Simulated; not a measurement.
# Rh4Te8, a composed functional: a self-consistent calculation at fixed positions

Program: an electronic-structure code (development build), plane waves with its own PAW datasets. The cell is a slab in vacuum. It was generated, and needn't be a real material.

## Input

Lengths are in Å, energies in eV and positions fractional. Keys for the starting density, mixing and convergence are left out.

```yaml
crystal:
  lattice:
    - [6.512004, 0.0, 0.0]
    - [-0.3038, -6.373591, 0.0]
    - [0.0, 0.0, 21.6713084]
  atoms:
    - { symbol: Rh, position: [0.003386, 0.992532, 0.42882144] }
    - { symbol: Rh, position: [0.509162, 0.975503, 0.57450014] }
    - { symbol: Rh, position: [0.977559, 0.472524, 0.57734034] }
    - { symbol: Rh, position: [0.507316, 0.505749, 0.43793813] }
    - { symbol: Te, position: [0.353644, 0.385774, 0.54293783] }
    - { symbol: Te, position: [0.893633, 0.629103, 0.46605329] }
    - { symbol: Te, position: [0.611019, 0.117718, 0.39222367] }
    - { symbol: Te, position: [0.109607, 0.884797, 0.60552836] }
    - { symbol: Te, position: [0.58533, 0.609052, 0.60777634] }
    - { symbol: Te, position: [0.130741, 0.366734, 0.39963267] }
    - { symbol: Te, position: [0.37054, 0.864307, 0.4670796] }
    - { symbol: Te, position: [0.883356, 0.109701, 0.53893024] }
kpoints:
  mp_grid: { grid: [3, 3, 1], shift: [0.0, 0.0, 0.0] }
magnetization:
  spin_polarized: false
scf:
  occupations: { method: fermi_dirac, width: 0.0963 }
  lower_state_search: "off"
hamiltonian:
  pseudopotentials: { kind: paw }
  xc: { exchange: { slater: 0.85, b88: 0.15 }, correlation: pbe }
efield:
  axis: 3
  dipole_correction: true
  amplitude: 0.137
basis:
  ecutwfc: 420
```

## Result

- Free energy: -79450.7994 eV per cell, -6620.9000 eV per atom (its zero depends on the PAW datasets)
- Energy extrapolated to zero smearing: -79450.6752 eV per cell
- Valence electrons: 196
- k-points at the start of the run: 5
- Spin: not polarised

Electrons near each atom are the smooth valence density's integral over a sphere (radii in Å: Rh 1.40, Te 1.40). The spheres may overlap, only waves up to 11 Å⁻¹ are summed, and the values aren't ionic charges.

| Atom | Electrons |
|---|---|
| Rh 1 | 16.34 |
| Rh 2 | 16.29 |
| Rh 3 | 16.27 |
| Rh 4 | 16.30 |
| Te 5 | 14.25 |
| Te 6 | 14.18 |
| Te 7 | 14.04 |
| Te 8 | 14.15 |
| Te 9 | 14.26 |
| Te 10 | 14.13 |
| Te 11 | 14.17 |
| Te 12 | 14.27 |

Long-wave Fourier components of the smooth valence density, as its integral over the cell times exp(-iG·r), in electrons:

| h k l | d, Å | Re | Im |
|---|---|---|---|
| 0 0 1 | 21.671 | -172 | 3.58 |
| 0 0 2 | 10.836 | 110 | -5.18 |
| 0 0 3 | 7.224 | -34.5 | 3.88 |
| 1 0 0 | 6.505 | 0.73 | -2.82 |
| 0 1 0 | 6.374 | 0.49 | 1.84 |
| 1 0 1 | 6.230 | -1.35 | 2.21 |
| 1 0 -1 | 6.230 | -0.85 | 3.19 |
| 0 1 1 | 6.115 | -13.4 | -4.37 |
| 0 1 -1 | 6.115 | 13.4 | 0.24 |
| 1 0 2 | 5.577 | 2.55 | -1.35 |
| 1 0 -2 | 5.577 | 1.05 | -3.24 |
| 0 1 2 | 5.494 | 16.2 | 5.63 |
| 0 1 -2 | 5.494 | -18.3 | -0.24 |
| 0 0 4 | 5.418 | -27.7 | -0.19 |

This state isn't known to be the ground state.
